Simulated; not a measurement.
# CsF3Pb, a composed functional: a self-consistent calculation at fixed positions

Program: an electronic-structure code (development build), plane waves with its own PAW datasets. The cell is disordered. It was generated, and needn't be a real material.

## Input

Lengths are in Å, energies in eV and positions fractional. Keys for the starting density, mixing and convergence are left out.

```yaml
crystal:
  lattice:
    - [5.09007, 0.403856, -0.290083]
    - [-0.024087, 5.29901, 0.182267]
    - [-0.06485, 1.239567, 4.14569]
  atoms:
    - { symbol: Cs, position: [0.732016, 0.876388, 0.443423] }
    - { symbol: F, position: [0.262139, 0.613803, 0.712504] }
    - { symbol: F, position: [0.140443, 0.145854, 0.020297] }
    - { symbol: F, position: [0.228653, 0.04043, 0.682181] }
    - { symbol: Pb, position: [0.279612, 0.449153, 0.276864] }
kpoints:
  mp_grid: { grid: [4, 4, 5], shift: [0.5, 0.5, 0.5] }
magnetization:
  spin_polarized: false
scf:
  occupations: { method: methfessel_paxton, width: 0.1072 }
  lower_state_search: "off"
hamiltonian:
  pseudopotentials: { kind: paw }
  xc: { exchange: { rpw86: 0.22, rpbe: 0.78 }, correlation: pbe }
basis:
  ecutwfc: 420
```

## Result

- Free energy: -20060.7038 eV per cell, -4012.1408 eV per atom (its zero depends on the PAW datasets)
- Energy extrapolated to zero smearing: -20060.7045 eV per cell
- Valence electrons: 44
- k-points at the start of the run: 40
- Spin: not polarised

Electrons near each atom are the smooth valence density's integral over a sphere (radii in Å: Cs 1.40, F 0.96, Pb 1.40). The spheres may overlap, only waves up to 11 Å⁻¹ are summed, and the values aren't ionic charges.

| Atom | Electrons |
|---|---|
| Cs 1 | 6.71 |
| F 2 | 6.72 |
| F 3 | 6.66 |
| F 4 | 6.68 |
| Pb 5 | 11.88 |

Long-wave Fourier components of the smooth valence density, as the integral over the cell of the density times exp(-iG·r), in electrons:

| h k l | d, Å | Re | Im |
|---|---|---|---|
| 1 0 0 | 5.087 | 1.87 | -23.0 |
| 0 1 0 | 5.003 | -0.55 | -1.83 |
| 0 0 1 | 4.090 | -4.04 | -0.13 |
| 0 1 1 | 3.833 | -4.12 | 0.18 |
| 1 1 0 | 3.744 | -2.22 | 3.88 |
| 1 -1 0 | 3.413 | 11.0 | 9.90 |
| 1 0 -1 | 3.309 | 0.50 | -4.15 |
| 1 0 1 | 3.078 | 7.53 | -0.96 |
| 1 1 1 | 3.063 | 9.14 | -1.96 |
| 1 -1 -1 | 3.059 | -4.83 | 4.37 |
| 0 1 -1 | 2.759 | 5.57 | -11.8 |
| 2 0 0 | 2.543 | -18.3 | -3.50 |
| 1 1 -1 | 2.534 | -7.00 | -9.99 |
| 0 2 1 | 2.530 | 6.48 | -5.11 |

This state isn't known to be the ground state.
